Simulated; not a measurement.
# Fe2Ag2O10, r2SCAN +U: a self-consistent calculation at fixed positions

Program: an electronic-structure code (development build), plane waves with its own PAW datasets. The cell is a known structure type with other elements put in, at an estimated volume. It was generated, and needn't be a real material.

## Input

Lengths are in Å, energies in eV and positions fractional. Keys for the starting density, mixing and convergence are left out.

```yaml
crystal:
  lattice:
    - [3.419761, 3.586189, 0.0]
    - [3.419761, -3.586189, 0.0]
    - [3.10069, 0.0, -6.364121]
  atoms:
    - { symbol: Fe, position: [0.0, 0.0, 0.0] }
    - { symbol: Fe, position: [0.0, 0.0, 0.5] }
    - { symbol: Ag, position: [0.5, 0.5, 0.0] }
    - { symbol: Ag, position: [0.5, 0.5, 0.5] }
    - { symbol: O, position: [0.962, 0.038, 0.75] }
    - { symbol: O, position: [0.038, 0.962, 0.25] }
    - { symbol: O, position: [0.3063, 0.2803, 0.3762] }
    - { symbol: O, position: [0.7197, 0.6937, 0.1238] }
    - { symbol: O, position: [0.6937, 0.7197, 0.6238] }
    - { symbol: O, position: [0.2803, 0.3063, 0.8762] }
    - { symbol: O, position: [0.207, 0.737, 0.552] }
    - { symbol: O, position: [0.263, 0.793, 0.948] }
    - { symbol: O, position: [0.793, 0.263, 0.448] }
    - { symbol: O, position: [0.737, 0.207, 0.052] }
kpoints:
  mp_grid: { grid: [4, 4, 3], shift: [0.0, 0.0, 0.5] }
magnetization:
  spin_polarized: false
scf:
  occupations: { method: fermi_dirac, width: 0.056 }
  lower_state_search: "off"
hamiltonian:
  pseudopotentials: { kind: paw }
  xc: r2scan
  hubbard:
    projectors: atomic
    sites: [{ species: Fe, l: d, u: 6.77, j: 0.67 }]
basis:
  ecutwfc: 500
```

## Result

- Free energy: -29826.4568 eV per cell, -2130.4612 eV per atom (its zero depends on the PAW datasets)
- Energy extrapolated to zero smearing: -29826.3724 eV per cell
- Valence electrons: 130
- k-points at the start of the run: 17
- Spin: not polarised

Electrons near each atom are the smooth valence density's integral over a sphere (radii in Å: Fe 1.40, Ag 1.40, O 0.95). The spheres may overlap, only waves up to 11 Å⁻¹ are summed, and the values aren't ionic charges.

| Atom | Electrons |
|---|---|
| Fe 1 | 18.61 |
| Fe 2 | 18.61 |
| Ag 3 | 18.59 |
| Ag 4 | 18.59 |
| O 5 | 5.61 |
| O 6 | 5.61 |
| O 7 | 5.59 |
| O 8 | 5.59 |
| O 9 | 5.59 |
| O 10 | 5.59 |
| O 11 | 5.61 |
| O 12 | 5.61 |
| O 13 | 5.61 |
| O 14 | 5.61 |

Eigenvalues of the Hubbard occupation matrices (for one spin):

- Fe 1 3d: 0.55 0.63 0.66 0.81 0.90
- Fe 2 3d: 0.55 0.63 0.66 0.81 0.90

Long-wave Fourier components of the smooth valence density, as its integral over the cell times exp(-iG·r), in electrons:

| h k l | d, Å | Re | Im |
|---|---|---|---|
| 0 1 0 | 4.668 | 2.39 | 0.00 |
| 1 0 0 | 4.668 | 2.39 | 0.00 |
| 0 1 1 | 4.555 | -2.19 | 0.00 |
| 1 0 1 | 4.555 | 2.19 | 0.00 |
| 1 -1 0 | 3.586 | 60.7 | 0.00 |
| 0 1 -1 | 3.280 | 5.94 | 0.00 |
| 1 0 -1 | 3.280 | -5.94 | 0.00 |
| 0 0 2 | 3.182 | 54.3 | 0.00 |
| 0 1 2 | 3.164 | 7.48 | 0.00 |
| 1 0 2 | 3.164 | 7.48 | 0.00 |
| 1 -1 1 | 3.124 | -5.15 | 0.00 |
| 1 -1 -1 | 3.124 | 5.15 | 0.00 |
| 1 1 0 | 3.074 | 58.1 | 0.00 |
| 1 1 2 | 2.949 | 45.3 | 0.00 |

This state isn't known to be the ground state.
